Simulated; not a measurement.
# CrIr, RPBE: a self-consistent calculation at fixed positions

Program: an electronic-structure code (development build), plane waves with its own PAW datasets. The cell is a known structure type with other elements put in, then strained and with its atoms displaced. It was generated, and needn't be a real material.

## Input

Lengths are in Å, energies in eV and positions fractional. Keys for the starting density, mixing and convergence are left out.

```yaml
crystal:
  lattice:
    - [3.097235, 0.016682, 0.015134]
    - [0.016682, 2.933117, -0.0888]
    - [0.015134, -0.0888, 3.020683]
  atoms:
    - { symbol: Cr, position: [0.007562, 0.987931, 0.99184] }
    - { symbol: Ir, position: [0.468501, 0.476405, 0.503085] }
kpoints:
  mp_grid: { grid: [6, 6, 6], shift: [0.5, 0.5, 0.0] }
magnetization:
  spin_polarized: false
scf:
  occupations: { method: fermi_dirac, width: 0.0455 }
  lower_state_search: "off"
hamiltonian:
  pseudopotentials: { kind: paw }
  xc: rpbe
basis:
  ecutwfc: 420
```

## Result

- Free energy: -15330.5055 eV per cell, -7665.2528 eV per atom (its zero depends on the PAW datasets)
- Energy extrapolated to zero smearing: -15330.4906 eV per cell
- Valence electrons: 31
- k-points at the start of the run: 108
- Spin: not polarised

Electrons near each atom are the smooth valence density's integral over a sphere (radii in Å: Cr 1.40, Ir 1.40). The spheres may overlap, only waves up to 11 Å⁻¹ are summed, and the values aren't ionic charges.

| Atom | Electrons |
|---|---|
| Cr 1 | 13.76 |
| Ir 2 | 16.12 |

Long-wave Fourier components of the smooth valence density, as its integral over the cell times exp(-iG·r), in electrons:

| h k l | d, Å | Re | Im |
|---|---|---|---|
| 1 0 0 | 3.097 | -0.45 | -2.51 |
| 0 0 1 | 3.017 | -0.57 | 0.69 |
| 0 1 0 | 2.929 | -0.41 | -0.75 |
| 1 0 1 | 2.172 | 13.6 | 1.18 |
| 0 1 -1 | 2.167 | 13.5 | 1.26 |
| 1 0 -1 | 2.150 | 13.3 | 0.68 |
| 1 1 0 | 2.140 | 13.0 | 2.35 |
| 1 -1 0 | 2.116 | 13.1 | -0.55 |
| 0 1 1 | 2.041 | 12.4 | 1.60 |
| 1 1 -1 | 1.776 | 1.56 | -1.72 |
| 1 -1 1 | 1.775 | 1.25 | -0.55 |
| 1 1 1 | 1.716 | 1.55 | -0.88 |
| 1 -1 -1 | 1.693 | 1.32 | -1.20 |
| 2 0 0 | 1.548 | 7.54 | 0.77 |

This state isn't known to be the ground state.
